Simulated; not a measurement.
# Ca2MnS2O6, r2SCAN: a self-consistent calculation at fixed positions

Program: an electronic-structure code (development build), plane waves with its own PAW datasets. The cell is a known structure type with other elements put in, then strained and with its atoms displaced. It was generated, and needn't be a real material.

## Input

Lengths are in Å, energies in eV and positions fractional. Keys for the starting density, mixing and convergence are left out.

```yaml
crystal:
  lattice:
    - [2.657716, 4.603277, -0.003437]
    - [-2.669512, 4.610088, -0.003705]
    - [0.004229, -3.075691, 5.885442]
  atoms:
    - { symbol: Ca, position: [0.201789, 0.18925, 0.587404] }
    - { symbol: Ca, position: [0.800279, 0.806701, 0.415501] }
    - { symbol: Mn, position: [0.998122, 0.00361, 0.999305] }
    - { symbol: S, position: [0.633514, 0.618334, 0.888255] }
    - { symbol: S, position: [0.370209, 0.369147, 0.111068] }
    - { symbol: O, position: [0.741956, 0.281993, 0.772217] }
    - { symbol: O, position: [0.746863, 0.759935, 0.782676] }
    - { symbol: O, position: [0.267257, 0.742443, 0.764647] }
    - { symbol: O, position: [0.236454, 0.739119, 0.223039] }
    - { symbol: O, position: [0.716017, 0.247024, 0.232193] }
    - { symbol: O, position: [0.24979, 0.253886, 0.237158] }
kpoints:
  mp_grid: { grid: [4, 4, 3], shift: [0.5, 0.5, 0.5] }
magnetization:
  spin_polarized: false
scf:
  occupations: { method: fermi_dirac }
  lower_state_search: "off"
hamiltonian:
  pseudopotentials: { kind: paw }
  xc: r2scan
basis:
  ecutwfc: 500
```

## Result

- Free energy: -12769.3163 eV per cell, -1160.8469 eV per atom (its zero depends on the PAW datasets)
- Energy extrapolated to zero smearing: -12769.2190 eV per cell
- Valence electrons: 83
- k-points at the start of the run: 24
- Spin: not polarised

Electrons near each atom are the smooth valence density's integral over a sphere (radii in Å: Ca 1.40, Mn 1.40, S 1.32, O 0.95). The spheres may overlap, only waves up to 11 Å⁻¹ are summed, and the values aren't ionic charges.

| Atom | Electrons |
|---|---|
| Ca 1 | 8.36 |
| Ca 2 | 8.36 |
| Mn 3 | 14.77 |
| S 4 | 7.34 |
| S 5 | 7.07 |
| O 6 | 5.91 |
| O 7 | 5.81 |
| O 8 | 5.77 |
| O 9 | 5.77 |
| O 10 | 5.85 |
| O 11 | 5.78 |

Long-wave Fourier components of the smooth valence density, as its integral over the cell times exp(-iG·r), in electrons:

| h k l | d, Å | Re | Im |
|---|---|---|---|
| 0 0 1 | 5.883 | 11.1 | 0.11 |
| 0 1 0 | 4.466 | 10.9 | -0.33 |
| 1 1 -1 | 4.459 | 10.5 | -0.36 |
| 1 0 0 | 4.457 | 10.1 | 0.01 |
| 0 1 -1 | 4.092 | 10.7 | 0.67 |
| 1 0 -1 | 4.085 | 11.4 | 0.92 |
| 1 1 0 | 4.081 | 11.1 | 1.03 |
| 1 1 -2 | 3.189 | -1.42 | 0.20 |
| 0 1 1 | 3.188 | -1.68 | -0.30 |
| 1 0 1 | 3.185 | -0.78 | 0.47 |
| 0 0 2 | 2.942 | -8.71 | 0.64 |
| 0 1 -2 | 2.805 | 25.1 | 0.38 |
| 1 0 -2 | 2.803 | 27.1 | 0.52 |
| 1 1 1 | 2.800 | 26.0 | 0.31 |

This state isn't known to be the ground state.
